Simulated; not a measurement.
# Pr2Pb3Zn6, PBE: a self-consistent calculation at fixed positions

Program: an electronic-structure code (development build), plane waves with its own PAW datasets. The cell is a known structure type with other elements put in, then strained and with its atoms displaced. It was generated, and needn't be a real material.

## Input

Lengths are in Å, energies in eV and positions fractional. Keys for the starting density, mixing and convergence are left out.

```yaml
crystal:
  lattice:
    - [8.101948, 0.005118, -0.01598]
    - [-4.046542, 6.904212, -0.00654]
    - [-0.008556, -0.008984, 4.296939]
  atoms:
    - { symbol: Pr, position: [0.354839, 0.702414, 0.999882] }
    - { symbol: Pr, position: [0.654344, 0.292133, 0.062005] }
    - { symbol: Pb, position: [0.39817, 0.015111, 0.528618] }
    - { symbol: Pb, position: [0.634921, 0.618574, 0.488018] }
    - { symbol: Pb, position: [0.023345, 0.407492, 0.479483] }
    - { symbol: Zn, position: [0.715671, 0.046592, 0.509054] }
    - { symbol: Zn, position: [0.228392, 0.291942, 0.537591] }
    - { symbol: Zn, position: [0.001155, 0.690285, 0.522174] }
    - { symbol: Zn, position: [0.203908, 0.999284, 0.009088] }
    - { symbol: Zn, position: [0.814361, 0.795674, 0.004469] }
    - { symbol: Zn, position: [0.946756, 0.175016, 0.018584] }
kpoints:
  mp_grid: { grid: [3, 3, 4], shift: [0.0, 0.0, 0.0] }
magnetization:
  spin_polarized: false
scf:
  occupations: { method: fermi_dirac }
  lower_state_search: "off"
hamiltonian:
  pseudopotentials: { kind: paw }
  xc: pbe
basis:
  ecutwfc: 420
```

## Result

- Free energy: -69499.7526 eV per cell, -6318.1593 eV per atom (its zero depends on the PAW datasets)
- Energy extrapolated to zero smearing: -69499.2582 eV per cell
- Valence electrons: 140
- k-points at the start of the run: 19
- Spin: not polarised

Electrons near each atom are the smooth valence density's integral over a sphere (radii in Å: Pr 1.40, Pb 1.40, Zn 1.40). The spheres may overlap, only waves up to 11 Å⁻¹ are summed, and the values aren't ionic charges.

| Atom | Electrons |
|---|---|
| Pr 1 | 10.44 |
| Pr 2 | 10.53 |
| Pb 3 | 12.44 |
| Pb 4 | 12.27 |
| Pb 5 | 12.53 |
| Zn 6 | 11.38 |
| Zn 7 | 11.30 |
| Zn 8 | 11.33 |
| Zn 9 | 11.27 |
| Zn 10 | 11.30 |
| Zn 11 | 11.34 |

Long-wave Fourier components of the smooth valence density, as its integral over the cell times exp(-iG·r), in electrons:

| h k l | d, Å | Re | Im |
|---|---|---|---|
| 1 0 0 | 6.992 | 9.61 | 3.47 |
| 1 -1 0 | 6.985 | -3.01 | 2.02 |
| 0 1 0 | 6.907 | 9.91 | -2.46 |
| 0 0 1 | 4.297 | -13.6 | -1.16 |
| 2 -1 0 | 4.051 | -5.46 | 12.6 |
| 1 1 0 | 4.005 | -12.4 | -8.69 |
| 1 -2 0 | 4.001 | -20.8 | -15.4 |
| 1 0 -1 | 3.670 | -2.53 | 2.55 |
| 1 -1 -1 | 3.662 | 8.56 | -3.67 |
| 1 -1 1 | 3.658 | 8.80 | -0.72 |
| 0 1 -1 | 3.655 | 16.9 | 1.51 |
| 1 0 1 | 3.652 | 8.12 | 2.05 |
| 0 1 1 | 3.642 | 12.1 | 5.76 |
| 2 0 0 | 3.496 | -9.10 | -1.73 |

This state isn't known to be the ground state.
